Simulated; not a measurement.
# K2Sn2P2Ge, PBE: a self-consistent calculation at fixed positions

Program: an electronic-structure code (development build), plane waves with its own PAW datasets. The cell is a crystal's, with a point defect. It was generated, and needn't be a real material.

## Input

Lengths are in Å, energies in eV and positions fractional. Keys for the starting density, mixing and convergence are left out.

```yaml
crystal:
  lattice:
    - [4.241945, 0.020746, 0.100142]
    - [-2.103006, 3.521747, -0.145786]
    - [0.312878, -0.345305, 13.514336]
  atoms:
    - { symbol: K, position: [0.329029, 0.667856, 0.99407] }
    - { symbol: K, position: [0.66361, 0.333546, 0.502332] }
    - { symbol: Sn, position: [0.997197, 0.995239, 0.283238] }
    - { symbol: Sn, position: [0.006161, 0.99893, 0.784095] }
    - { symbol: P, position: [0.324774, 0.67409, 0.676627] }
    - { symbol: P, position: [0.675524, 0.352798, 0.17891] }
    - { symbol: Ge, position: [0.361018, 0.65062, 0.306923] }
kpoints:
  mp_grid: { grid: [5, 5, 2], shift: [0.5, 0.5, 0.5] }
magnetization:
  spin_polarized: false
scf:
  occupations: { method: fermi_dirac }
  lower_state_search: "off"
hamiltonian:
  pseudopotentials: { kind: paw }
  xc: pbe
basis:
  ecutwfc: 420
```

## Result

- Free energy: -20928.9337 eV per cell, -2989.8477 eV per atom (its zero depends on the PAW datasets)
- Energy extrapolated to zero smearing: -20928.9056 eV per cell
- Valence electrons: 70
- k-points at the start of the run: 25
- Spin: not polarised

Electrons near each atom are the smooth valence density's integral over a sphere (radii in Å: K 1.40, Sn 1.40, P 1.39, Ge 1.40). The spheres may overlap, only waves up to 11 Å⁻¹ are summed, and the values aren't ionic charges.

| Atom | Electrons |
|---|---|
| K 1 | 7.83 |
| K 2 | 7.84 |
| Sn 3 | 12.64 |
| Sn 4 | 12.11 |
| P 5 | 4.26 |
| P 6 | 4.35 |
| Ge 7 | 13.34 |

Long-wave Fourier components of the smooth valence density, as its integral over the cell times exp(-iG·r), in electrons:

| h k l | d, Å | Re | Im |
|---|---|---|---|
| 0 0 1 | 13.489 | -4.80 | -12.4 |
| 0 0 2 | 6.744 | -21.9 | 12.3 |
| 0 0 3 | 4.496 | 10.1 | 6.78 |
| 1 0 0 | 3.652 | 3.87 | -8.58 |
| 1 -1 0 | 3.615 | 7.68 | 9.50 |
| 1 -1 1 | 3.552 | 6.86 | 6.34 |
| 1 0 1 | 3.537 | -0.30 | 0.89 |
| 0 1 0 | 3.528 | 4.00 | 9.17 |
| 1 0 -1 | 3.514 | 5.78 | -11.5 |
| 0 1 -1 | 3.459 | -2.33 | -0.87 |
| 1 -1 -1 | 3.434 | -5.11 | 2.40 |
| 0 0 4 | 3.372 | 22.8 | -18.9 |
| 0 1 1 | 3.370 | 6.68 | 10.8 |
| 1 -1 2 | 3.279 | -25.1 | 0.24 |

This state isn't known to be the ground state.
